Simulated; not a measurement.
# Sb3MnHf2Br4PtK2, a composed functional: a self-consistent calculation at fixed positions

Program: an electronic-structure code (development build), plane waves with its own PAW datasets. The cell is a stack of two films. It was generated, and needn't be a real material.

## Input

Lengths are in Å, energies in eV and positions fractional. Keys for the starting density, mixing and convergence are left out.

```yaml
crystal:
  lattice:
    - [8.079259, -0.081439, 0.018256]
    - [-0.041885, 4.171727, -0.070836]
    - [0.026975, -0.203514, 11.880175]
  atoms:
    - { symbol: Sb, position: [0.606827, 0.699964, 0.08664] }
    - { symbol: Mn, position: [0.618306, 0.19641, 0.245218] }
    - { symbol: Hf, position: [0.334766, 0.212789, 0.092547] }
    - { symbol: Hf, position: [0.888777, 0.694875, 0.251472] }
    - { symbol: Sb, position: [0.989309, 0.173201, 0.083835] }
    - { symbol: Sb, position: [0.203716, 0.681025, 0.257968] }
    - { symbol: Br, position: [0.476395, 0.385626, 0.438158] }
    - { symbol: Br, position: [0.491286, 0.382241, 0.774288] }
    - { symbol: Br, position: [0.021779, 0.404906, 0.761851] }
    - { symbol: Br, position: [0.022822, 0.397094, 0.442963] }
    - { symbol: Pt, position: [0.224714, 0.372928, 0.911303] }
    - { symbol: K, position: [0.22716, 0.939729, 0.616869] }
    - { symbol: K, position: [0.756637, 0.867868, 0.904619] }
kpoints:
  mp_grid: { grid: [3, 4, 2], shift: [0.5, 0.5, 0.5] }
magnetization:
  spin_polarized: false
scf:
  occupations: { method: fermi_dirac, width: 0.0205 }
  lower_state_search: "off"
hamiltonian:
  pseudopotentials: { kind: paw }
  xc:
    exchange: { pbe: { weight: 1.0, kappa: 0.749, mu: 0.1401 } }
    correlation: pbe
basis:
  ecutwfc: 420
```

## Result

- Free energy: -80711.5872 eV per cell, -6208.5836 eV per atom (its zero depends on the PAW datasets)
- Energy extrapolated to zero smearing: -80711.5809 eV per cell
- Valence electrons: 176
- k-points at the start of the run: 12
- Spin: not polarised

Electrons near each atom are the smooth valence density's integral over a sphere (radii in Å: Sb 1.40, Mn 1.40, Hf 1.40, Br 1.40, Pt 1.40, K 1.40). The spheres may overlap, only waves up to 11 Å⁻¹ are summed, and the values aren't ionic charges.

| Atom | Electrons |
|---|---|
| Sb 1 | 13.23 |
| Mn 2 | 14.14 |
| Hf 3 | 24.04 |
| Hf 4 | 23.93 |
| Sb 5 | 13.16 |
| Sb 6 | 13.18 |
| Br 7 | 5.99 |
| Br 8 | 6.03 |
| Br 9 | 6.19 |
| Br 10 | 6.05 |
| Pt 11 | 16.97 |
| K 12 | 7.82 |
| K 13 | 7.98 |

Long-wave Fourier components of the smooth valence density, as its integral over the cell times exp(-iG·r), in electrons:

| h k l | d, Å | Re | Im |
|---|---|---|---|
| 0 0 1 | 11.875 | 49.9 | -54.5 |
| 1 0 0 | 8.078 | 6.73 | -18.8 |
| 1 0 1 | 6.692 | 8.09 | -12.4 |
| 1 0 -1 | 6.667 | -22.0 | -4.56 |
| 0 0 2 | 5.938 | -20.1 | -19.1 |
| 1 0 2 | 4.793 | -19.4 | -9.99 |
| 1 0 -2 | 4.775 | -4.91 | -29.1 |
| 0 1 0 | 4.169 | -14.4 | -15.3 |
| 2 0 0 | 4.039 | -9.40 | 4.46 |
| 0 1 -1 | 3.976 | -8.91 | -19.7 |
| 0 0 3 | 3.958 | -9.00 | 10.0 |
| 0 1 1 | 3.893 | 13.5 | -17.1 |
| 2 0 1 | 3.829 | -3.50 | -0.58 |
| 2 0 -1 | 3.819 | -24.7 | 10.3 |

This state isn't known to be the ground state.
